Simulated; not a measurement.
# F6YbLa2Re, a composed functional: a self-consistent calculation at fixed positions

Program: an electronic-structure code (development build), plane waves with its own PAW datasets. The cell is a known structure type with other elements put in, at an estimated volume. It was generated, and needn't be a real material.

## Input

Lengths are in Å, energies in eV and positions fractional. Keys for the starting density, mixing and convergence are left out.

```yaml
crystal:
  lattice:
    - [0.0, 4.231991, 4.231991]
    - [4.231991, 0.0, 4.231991]
    - [4.231991, 4.231991, 0.0]
  atoms:
    - { symbol: F, position: [0.75, 0.25, 0.25] }
    - { symbol: F, position: [0.25, 0.75, 0.25] }
    - { symbol: F, position: [0.25, 0.75, 0.75] }
    - { symbol: F, position: [0.75, 0.25, 0.75] }
    - { symbol: F, position: [0.25, 0.25, 0.75] }
    - { symbol: F, position: [0.75, 0.75, 0.25] }
    - { symbol: Yb, position: [0.5, 0.5, 0.5] }
    - { symbol: La, position: [0.25, 0.25, 0.25] }
    - { symbol: La, position: [0.75, 0.75, 0.75] }
    - { symbol: Re, position: [0.0, 0.0, 0.0] }
kpoints:
  mp_grid: { grid: [4, 4, 4], shift: [0.0, 0.0, 0.0] }
magnetization:
  spin_polarized: false
scf:
  occupations: { method: fermi_dirac }
  lower_state_search: standard
hamiltonian:
  pseudopotentials: { kind: paw }
  xc: { exchange: r2scan, correlation: pbe }
basis:
  ecutwfc: 500
```

## Result

- Free energy: -42071.9654 eV per cell, -4207.1965 eV per atom (its zero depends on the PAW datasets)
- Energy extrapolated to zero smearing: -42071.8421 eV per cell
- Valence electrons: 103
- k-points at the start of the run: 8
- Spin: not polarised

Electrons near each atom are the smooth valence density's integral over a sphere (radii in Å: F 0.96, Yb 1.40, La 1.40, Re 1.40). The spheres may overlap, only waves up to 11 Å⁻¹ are summed, and the values aren't ionic charges.

| Atom | Electrons |
|---|---|
| F 1 | 6.80 |
| F 2 | 6.80 |
| F 3 | 6.80 |
| F 4 | 6.80 |
| F 5 | 6.80 |
| F 6 | 6.80 |
| Yb 7 | 22.69 |
| La 8 | 8.23 |
| La 9 | 8.23 |
| Re 10 | 13.84 |

Long-wave Fourier components of the smooth valence density, as its integral over the cell times exp(-iG·r), in electrons:

| h k l | d, Å | Re | Im |
|---|---|---|---|
| 0 0 1 | 4.887 | -8.51 | 0.00 |
| 0 1 0 | 4.887 | -8.51 | 0.00 |
| 1 0 0 | 4.887 | -8.51 | 0.00 |
| 1 1 1 | 4.887 | -8.51 | 0.00 |
| 0 1 1 | 4.232 | 30.2 | 0.00 |
| 1 0 1 | 4.232 | 30.2 | 0.00 |
| 1 1 0 | 4.232 | 30.2 | 0.00 |
| 0 1 -1 | 2.993 | 21.9 | 0.00 |
| 1 0 -1 | 2.993 | 21.9 | 0.00 |
| 1 1 2 | 2.993 | 21.9 | 0.00 |
| 1 2 1 | 2.993 | 21.9 | 0.00 |
| 1 -1 0 | 2.993 | 21.9 | 0.00 |
| 2 1 1 | 2.993 | 21.9 | 0.00 |
| 0 1 2 | 2.552 | -8.06 | 0.00 |

This state isn't known to be the ground state.
